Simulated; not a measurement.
# SrH2As2, CAM-B3LYP: a self-consistent calculation at fixed positions

Program: an electronic-structure code (development build), plane waves with its own PAW datasets. The cell is a known structure type with other elements put in, at an estimated volume. It was generated, and needn't be a real material.

## Input

Lengths are in Å, energies in eV and positions fractional. Keys for the starting density, mixing and convergence are left out.

```yaml
crystal:
  lattice:
    - [1.860413, 3.222329, 0.0]
    - [-1.860413, 3.222329, 0.0]
    - [0.0, -2.148219, 7.884778]
  atoms:
    - { symbol: Sr, position: [0.0, 0.0, 0.0] }
    - { symbol: H, position: [0.2086, 0.2086, 0.6258] }
    - { symbol: H, position: [0.7914, 0.7914, 0.3742] }
    - { symbol: As, position: [0.40736, 0.40736, 0.22208] }
    - { symbol: As, position: [0.59264, 0.59264, 0.77792] }
kpoints:
  mp_grid: { grid: [4, 4, 1], shift: [0, 0, 0] }
magnetization:
  spin_polarized: false
scf:
  occupations: { method: fermi_dirac, width: 0.1206 }
hamiltonian:
  pseudopotentials: { kind: paw }
  xc: cam_b3lyp
basis:
  ecutwfc: 420
```

## Result

The hybrid ran on the mesh above. Its free energy and density were then corrected to a 6×6×3 mesh, by adding the change that a BLYP run showed between the two meshes.

- Free energy: -13320.5579 eV per cell, -2664.1116 eV per atom (its zero depends on the PAW datasets)
- Valence electrons: 42
- k-points at the start of the run: 7
- Spin: not polarised

Electrons near each atom are the smooth valence density's integral over a sphere (radii in Å: Sr 1.40, H 0.66, As 1.40). The spheres may overlap, only waves up to 11 Å⁻¹ are summed, and the values aren't ionic charges.

| Atom | Electrons |
|---|---|
| Sr 1 | 8.41 |
| H 2 | 0.39 |
| H 3 | 0.39 |
| As 4 | 13.96 |
| As 5 | 13.96 |

Long-wave Fourier components of the smooth valence density, as its integral over the cell times exp(-iG·r), in electrons:

| h k l | d, Å | Re | Im |
|---|---|---|---|
| 0 0 1 | 7.885 | 12.2 | 0.00 |
| 0 0 2 | 3.942 | -15.9 | 0.00 |
| 0 1 0 | 3.193 | -12.2 | 0.00 |
| 1 1 -1 | 3.193 | -12.2 | 0.00 |
| 1 0 0 | 3.193 | -12.2 | 0.00 |
| 0 1 -1 | 3.109 | 12.0 | 0.00 |
| 1 0 -1 | 3.109 | 12.0 | 0.00 |
| 1 1 0 | 3.109 | 12.0 | 0.00 |
| 0 1 1 | 2.829 | -8.48 | 0.00 |
| 1 1 -2 | 2.829 | -8.47 | 0.00 |
| 1 0 1 | 2.829 | -8.48 | 0.00 |
| 0 1 -2 | 2.663 | 22.9 | 0.00 |
| 1 0 -2 | 2.663 | 22.9 | 0.00 |
| 1 1 1 | 2.663 | 22.9 | 0.00 |

This state isn't known to be the ground state.
